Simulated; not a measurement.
# Mn2Sn2Ir2Se2Y2, PBE: a self-consistent calculation at fixed positions

Program: an electronic-structure code (development build), plane waves with its own PAW datasets. The cell is a stack of two films. It was generated, and needn't be a real material.

## Input

Lengths are in Å, energies in eV and positions fractional. Keys for the starting density, mixing and convergence are left out.

```yaml
crystal:
  lattice:
    - [4.184935, 0.003517, 0.0047]
    - [2.095513, 3.635985, -0.001755]
    - [0.015917, -0.016051, 14.202857]
  atoms:
    - { symbol: Mn, position: [0.460133, 0.364263, 0.069377] }
    - { symbol: Mn, position: [0.783044, 0.703442, 0.338343] }
    - { symbol: Sn, position: [0.801538, 0.689859, 0.128198] }
    - { symbol: Sn, position: [0.145748, 0.005432, 0.405431] }
    - { symbol: Ir, position: [0.132726, 0.040235, 0.204195] }
    - { symbol: Ir, position: [0.491481, 0.34473, 0.474291] }
    - { symbol: Se, position: [0.848957, 0.60454, 0.709655] }
    - { symbol: Se, position: [0.176064, 0.930774, 0.929237] }
    - { symbol: "Y", position: [0.196112, 0.933994, 0.603955] }
    - { symbol: "Y", position: [0.527519, 0.238584, 0.811064] }
kpoints:
  mp_grid: { grid: [5, 5, 2], shift: [0.5, 0.5, 0.5] }
magnetization:
  spin_polarized: false
scf:
  occupations: { method: fermi_dirac }
  lower_state_search: "off"
hamiltonian:
  pseudopotentials: { kind: paw }
  xc: pbe
basis:
  ecutwfc: 420
```

## Result

- Free energy: -62352.8117 eV per cell, -6235.2812 eV per atom (its zero depends on the PAW datasets)
- Energy extrapolated to zero smearing: -62352.5211 eV per cell
- Valence electrons: 146
- k-points at the start of the run: 25
- Spin: not polarised

Electrons near each atom are the smooth valence density's integral over a sphere (radii in Å: Mn 1.40, Sn 1.40, Ir 1.40, Se 1.40, Y 1.40). The spheres may overlap, only waves up to 11 Å⁻¹ are summed, and the values aren't ionic charges.

| Atom | Electrons |
|---|---|
| Mn 1 | 14.28 |
| Mn 2 | 14.28 |
| Sn 3 | 12.61 |
| Sn 4 | 12.73 |
| Ir 5 | 15.81 |
| Ir 6 | 16.01 |
| Se 7 | 15.29 |
| Se 8 | 14.98 |
| Y 9 | 8.96 |
| Y 10 | 8.88 |

Long-wave Fourier components of the smooth valence density, as its integral over the cell times exp(-iG·r), in electrons:

| h k l | d, Å | Re | Im |
|---|---|---|---|
| 0 0 1 | 14.203 | -2.13 | -16.6 |
| 0 0 2 | 7.101 | 0.82 | -0.81 |
| 0 0 3 | 4.734 | -4.10 | -21.4 |
| 0 1 0 | 3.634 | 7.43 | 6.97 |
| 1 1 0 | 3.629 | 4.15 | -8.56 |
| 1 0 0 | 3.624 | 4.46 | -5.29 |
| 0 0 4 | 3.551 | -12.3 | 16.8 |
| 0 1 -1 | 3.523 | 0.08 | 6.76 |
| 0 1 1 | 3.519 | 4.56 | -7.20 |
| 1 1 1 | 3.517 | -1.99 | 4.03 |
| 1 1 -1 | 3.516 | 9.19 | 1.89 |
| 1 0 1 | 3.514 | -1.12 | -8.53 |
| 1 0 -1 | 3.509 | -1.01 | -1.78 |
| 0 1 -2 | 3.238 | 1.51 | -29.0 |

This state isn't known to be the ground state.
